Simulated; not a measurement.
# Au2Si2Ce, PBE +U: a self-consistent calculation at fixed positions

Program: an electronic-structure code (development build), plane waves with its own PAW datasets. The cell is strained, with displaced atoms. It was generated, and needn't be a real material.

## Input

Lengths are in Å, energies in eV and positions fractional. Keys for the starting density, mixing and convergence are left out.

```yaml
crystal:
  lattice:
    - [-0.105985, 4.329504, -0.038134]
    - [4.31037, -0.105985, 0.008079]
    - [2.092631, 2.156893, -5.152374]
  atoms:
    - { symbol: Au, position: [0.711926, 0.275355, 0.484014] }
    - { symbol: Au, position: [0.32587, 0.76894, 0.489427] }
    - { symbol: Si, position: [0.382085, 0.391011, 0.210762] }
    - { symbol: Si, position: [0.543756, 0.59126, 0.811541] }
    - { symbol: Ce, position: [0.026007, 0.021046, 0.981434], spin: 1.0 }
kpoints:
  mp_grid: { grid: [5, 5, 4], shift: [0.0, 0.5, 0.0] }
magnetization:
  spin_polarized: true
scf:
  occupations: { method: fermi_dirac }
hamiltonian:
  pseudopotentials: { kind: paw }
  xc: pbe
  hubbard:
    projectors: all-electron-ortho-atomic
    sites: [{ species: Ce, l: f, u_eff: 2.64 }]
basis:
  ecutwfc: 420
```

## Result

- Free energy: -34147.0299 eV per cell, -6829.4060 eV per atom (its zero depends on the PAW datasets)
- Energy extrapolated to zero smearing: -34147.0035 eV per cell
- Valence electrons: 58
- k-points at the start of the run: 51
- Spin: collinear
- Total spin moment of the cell: about 1.0 μB

Electrons near each atom are the smooth valence density's integral over a sphere (radii in Å: Au 1.40, Si 1.40, Ce 1.40). The spheres may overlap, only waves up to 11 Å⁻¹ are summed, and the values aren't ionic charges. The spin moments are the program's own, from other spheres that don't overlap.

| Atom | Electrons | Spin moment, μB |
|---|---|---|
| Au 1 | 18.03 | 0.00 |
| Au 2 | 18.08 | 0.00 |
| Si 3 | 3.77 | 0.00 |
| Si 4 | 3.81 | 0.00 |
| Ce 5 | 9.34 | 0.95 |

Eigenvalues of the Hubbard occupation matrices (spin up; spin down):

- Ce 5 4f: 0.01 0.01 0.01 0.02 0.02 0.02 0.97; 0.01 0.01 0.01 0.01 0.01 0.01 0.02

Long-wave Fourier components of the smooth valence density, as the integral over the cell of the density times exp(-iG·r), in electrons:

| h k l | d, Å | Re | Im |
|---|---|---|---|
| 0 0 1 | 5.137 | -21.8 | -1.78 |
| 1 0 1 | 4.011 | 14.3 | -1.21 |
| 0 1 0 | 3.976 | 2.87 | -0.98 |
| 0 1 1 | 3.967 | 3.56 | -0.08 |
| 1 0 0 | 3.962 | -6.63 | -0.71 |
| 1 -1 0 | 3.129 | -15.3 | -0.18 |
| 1 1 1 | 2.980 | -15.1 | 3.47 |
| 1 0 2 | 2.708 | -3.80 | -0.08 |
| 1 -1 1 | 2.690 | 23.4 | 2.38 |
| 0 1 -1 | 2.684 | 4.68 | -1.04 |
| 0 1 2 | 2.676 | 4.30 | 0.34 |
| 1 0 -1 | 2.662 | 10.4 | -2.36 |
| 1 -1 -1 | 2.655 | 23.6 | -1.58 |
| 1 1 2 | 2.588 | 22.4 | -1.87 |

This state isn't known to be the ground state. An open f shell has many self-consistent states, and a run often ends in a higher one.
